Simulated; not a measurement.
# Cl6Se2Pd, B3LYP: a self-consistent calculation at fixed positions

Program: an electronic-structure code (development build), plane waves with its own PAW datasets. The cell is a known structure type with other elements put in, then strained and with its atoms displaced. It was generated, and needn't be a real material.

## Input

Lengths are in Å, energies in eV and positions fractional. Keys for the starting density, mixing and convergence are left out.

```yaml
crystal:
  lattice:
    - [4.300757, -0.036153, 0.004615]
    - [-0.587881, 6.8886, -0.144979]
    - [-1.11606, -2.281991, 7.997785]
  atoms:
    - { symbol: Cl, position: [0.277182, 0.190998, 0.435879] }
    - { symbol: Cl, position: [0.731106, 0.807701, 0.540658] }
    - { symbol: Se, position: [0.30225, 0.265239, 0.255443] }
    - { symbol: Se, position: [0.744177, 0.760009, 0.773966] }
    - { symbol: Cl, position: [0.290198, 0.173379, 0.843828] }
    - { symbol: Cl, position: [0.673017, 0.864535, 0.145948] }
    - { symbol: Pd, position: [0.996209, 0.015395, 0.017789] }
    - { symbol: Cl, position: [0.150054, 0.47656, 0.243968] }
    - { symbol: Cl, position: [0.874338, 0.533167, 0.793166] }
kpoints:
  mp_grid: { grid: [3, 2, 1], shift: [0, 0, 0] }
magnetization:
  spin_polarized: false
scf:
  occupations: { method: fermi_dirac }
hamiltonian:
  pseudopotentials: { kind: paw }
  xc: b3lyp
basis:
  ecutwfc: 420
```

## Result

The hybrid ran on the mesh above. Its free energy and density were then corrected to a 4×3×3 mesh, by adding the change that a BLYP run showed between the two meshes.

- Free energy: -24445.4180 eV per cell, -2716.1576 eV per atom (its zero depends on the PAW datasets)
- Valence electrons: 92
- k-points at the start of the run: 4
- Spin: not polarised

Electrons near each atom are the smooth valence density's integral over a sphere (radii in Å: Cl 1.28, Se 1.40, Pd 1.40). The spheres may overlap, only waves up to 11 Å⁻¹ are summed, and the values aren't ionic charges.

| Atom | Electrons |
|---|---|
| Cl 1 | 6.92 |
| Cl 2 | 6.31 |
| Se 3 | 17.21 |
| Se 4 | 16.20 |
| Cl 5 | 6.20 |
| Cl 6 | 6.32 |
| Pd 7 | 17.54 |
| Cl 8 | 7.20 |
| Cl 9 | 6.86 |

Long-wave Fourier components of the smooth valence density, as its integral over the cell times exp(-iG·r), in electrons:

| h k l | d, Å | Re | Im |
|---|---|---|---|
| 0 0 1 | 7.949 | 16.0 | -2.83 |
| 0 1 0 | 6.578 | 15.2 | -1.96 |
| 0 1 -1 | 6.015 | 39.9 | 1.18 |
| 0 1 1 | 4.461 | -10.8 | 0.43 |
| 1 0 0 | 4.225 | 10.7 | 0.14 |
| 1 0 -1 | 4.011 | 40.7 | -0.33 |
| 0 0 2 | 3.975 | -15.2 | 4.38 |
| 0 1 -2 | 3.959 | 14.3 | 6.15 |
| 1 -1 0 | 3.798 | 45.8 | 1.22 |
| 1 0 1 | 3.502 | -12.0 | 5.92 |
| 1 -1 1 | 3.459 | 16.5 | 1.26 |
| 1 1 -1 | 3.455 | 2.50 | 0.62 |
| 0 2 -1 | 3.416 | 8.64 | 0.64 |
| 1 -1 -1 | 3.395 | 2.14 | 2.54 |

This state isn't known to be the ground state.
